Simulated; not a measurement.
# Ag4Be8, r2SCAN: a self-consistent calculation at fixed positions

Program: an electronic-structure code (development build), plane waves with its own PAW datasets. The cell is strained, with displaced atoms. It was generated, and needn't be a real material.

## Input

Lengths are in Å, energies in eV and positions fractional. Keys for the starting density, mixing and convergence are left out.

```yaml
crystal:
  lattice:
    - [-3.187499, 6.215625, 3.135005]
    - [3.120341, 0.019756, 3.028335]
    - [3.157755, 3.101769, -0.017657]
  atoms:
    - { symbol: Ag, position: [0.973163, 0.902798, 0.028428] }
    - { symbol: Ag, position: [0.471357, 0.498876, 0.97789] }
    - { symbol: Ag, position: [0.114845, 0.350083, 0.262684] }
    - { symbol: Ag, position: [0.649827, 0.902471, 0.236969] }
    - { symbol: Be, position: [0.341512, 0.890169, 0.664332] }
    - { symbol: Be, position: [0.794046, 0.461417, 0.642244] }
    - { symbol: Be, position: [0.01489, 0.704184, 0.64967] }
    - { symbol: Be, position: [0.570587, 0.171855, 0.577303] }
    - { symbol: Be, position: [0.301398, 0.92312, 0.112964] }
    - { symbol: Be, position: [0.800523, 0.381317, 0.136343] }
    - { symbol: Be, position: [0.318379, 0.493986, 0.600681] }
    - { symbol: Be, position: [0.804465, 0.898046, 0.642382] }
kpoints:
  mp_grid: { grid: [3, 5, 5], shift: [0.5, 0.5, 0.5] }
magnetization:
  spin_polarized: false
scf:
  occupations: { method: fermi_dirac, width: 0.0812 }
  lower_state_search: "off"
hamiltonian:
  pseudopotentials: { kind: paw }
  xc: r2scan
basis:
  ecutwfc: 500
```

## Result

- Free energy: -31157.5204 eV per cell, -2596.4600 eV per atom (its zero depends on the PAW datasets)
- Energy extrapolated to zero smearing: -31157.5021 eV per cell
- Valence electrons: 92
- k-points at the start of the run: 38
- Spin: not polarised

Electrons near each atom are the smooth valence density's integral over a sphere (radii in Å: Ag 1.40, Be 1.31). The spheres may overlap, only waves up to 11 Å⁻¹ are summed, and the values aren't ionic charges.

| Atom | Electrons |
|---|---|
| Ag 1 | 18.66 |
| Ag 2 | 18.60 |
| Ag 3 | 18.47 |
| Ag 4 | 18.68 |
| Be 5 | 2.71 |
| Be 6 | 2.57 |
| Be 7 | 2.54 |
| Be 8 | 2.41 |
| Be 9 | 2.22 |
| Be 10 | 2.70 |
| Be 11 | 2.27 |
| Be 12 | 2.67 |

Long-wave Fourier components of the smooth valence density, as its integral over the cell times exp(-iG·r), in electrons:

| h k l | d, Å | Re | Im |
|---|---|---|---|
| 1 0 0 | 7.252 | 2.48 | 3.22 |
| 0 1 1 | 3.770 | -3.92 | 1.79 |
| 1 0 1 | 3.737 | 1.43 | -5.64 |
| 0 1 0 | 3.674 | 0.64 | 5.58 |
| 2 0 0 | 3.626 | 21.7 | -15.0 |
| 0 0 1 | 3.601 | 25.5 | -26.1 |
| 1 1 1 | 3.574 | 24.8 | 36.9 |
| 1 -1 0 | 3.543 | 24.9 | 22.2 |
| 1 -1 -1 | 3.155 | -0.83 | -2.19 |
| 2 0 1 | 3.100 | -2.39 | 10.6 |
| 1 1 0 | 3.063 | -2.62 | 12.7 |
| 1 0 -1 | 2.878 | -3.43 | 6.76 |
| 2 -1 0 | 2.849 | 0.53 | -6.67 |
| 2 1 1 | 2.837 | -6.20 | 8.24 |

This state isn't known to be the ground state.
